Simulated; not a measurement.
# Ni4F8, r2SCAN +U: a self-consistent calculation at fixed positions

Program: an electronic-structure code (development build), plane waves with its own PAW datasets. The cell matches entry 9009077 of the Crystallography Open Database, at 0.964 times its volume per atom.

## Input

Lengths are in Å, energies in eV and positions fractional. Keys for the starting density, mixing and convergence are left out.

```yaml
crystal:
  lattice:
    - [4.59358765, 0.0, 0.0]
    - [0.0, 9.1871753, 0.0]
    - [0.0, 0.0, 3.04579772]
  atoms:
    - { symbol: Ni, position: [0.0, 0.0, 0.0] }
    - { symbol: Ni, position: [0.0, 0.5, 0.0] }
    - { symbol: Ni, position: [0.5, 0.25, 0.5] }
    - { symbol: Ni, position: [0.5, 0.75, 0.5] }
    - { symbol: F, position: [0.302, 0.151, 0.0] }
    - { symbol: F, position: [0.302, 0.651, 0.0] }
    - { symbol: F, position: [0.198, 0.401, 0.5] }
    - { symbol: F, position: [0.198, 0.901, 0.5] }
    - { symbol: F, position: [0.698, 0.349, 0.0] }
    - { symbol: F, position: [0.698, 0.849, 0.0] }
    - { symbol: F, position: [0.802, 0.099, 0.5] }
    - { symbol: F, position: [0.802, 0.599, 0.5] }
kpoints:
  mp_grid: { grid: [4, 2, 6], shift: [0.5, 0.5, 0.0] }
magnetization:
  spin_polarized: true
scf:
  occupations: { method: fermi_dirac }
hamiltonian:
  pseudopotentials: { kind: paw }
  xc: r2scan
  hubbard: { projectors: atomic, sites: [{ species: Ni, l: d, u_eff: 4.74 }] }
basis:
  ecutwfc: 500
```

## Result

- Free energy: -29860.3315 eV per cell, -2488.3610 eV per atom (its zero depends on the PAW datasets)
- Energy extrapolated to zero smearing: -29860.3315 eV per cell
- Valence electrons: 128
- k-points at the start of the run: 24 (the crystal's symmetry wasn't imposed)
- Spin: collinear
- Total spin moment of the cell: about 0.0 μB

Electrons near each atom are the smooth valence density's integral over a sphere (radii in Å: Ni 1.38, F 0.96). The spheres may overlap, only waves up to 11 Å⁻¹ are summed, and the values aren't ionic charges. The spin moments are the program's own, from other spheres that don't overlap.

| Atom | Electrons | Spin moment, μB |
|---|---|---|
| Ni 1 | 17.69 | -1.76 |
| Ni 2 | 17.69 | -1.76 |
| Ni 3 | 17.69 | 1.76 |
| Ni 4 | 17.69 | 1.76 |
| F 5 | 6.79 | 0.02 |
| F 6 | 6.79 | 0.02 |
| F 7 | 6.79 | -0.02 |
| F 8 | 6.79 | -0.02 |
| F 9 | 6.79 | 0.02 |
| F 10 | 6.79 | 0.02 |
| F 11 | 6.79 | -0.02 |
| F 12 | 6.79 | -0.02 |

Long-wave Fourier components of the smooth valence density, as its integral over the cell times exp(-iG·r), in electrons:

| h k l | d, Å | Re | Im |
|---|---|---|---|
| 1 2 0 | 3.248 | 59.9 | 0.00 |
| 1 -2 0 | 3.248 | 59.9 | 0.00 |
| 0 2 1 | 2.538 | 36.6 | 0.00 |
| 0 2 -1 | 2.538 | 36.6 | 0.00 |
| 1 0 1 | 2.538 | 36.6 | 0.00 |
| 1 0 -1 | 2.538 | 36.6 | 0.00 |
| 0 4 0 | 2.297 | 17.4 | 0.00 |
| 2 0 0 | 2.297 | 17.4 | 0.00 |
| 1 2 1 | 2.222 | -32.0 | 0.00 |
| 1 2 -1 | 2.222 | -32.0 | 0.00 |
| 1 -2 1 | 2.222 | 32.0 | 0.00 |
| 1 -2 -1 | 2.222 | 32.0 | 0.00 |
| 1 4 0 | 2.054 | 19.0 | 0.00 |
| 1 -4 0 | 2.054 | -19.0 | 0.00 |

This state isn't known to be the ground state.
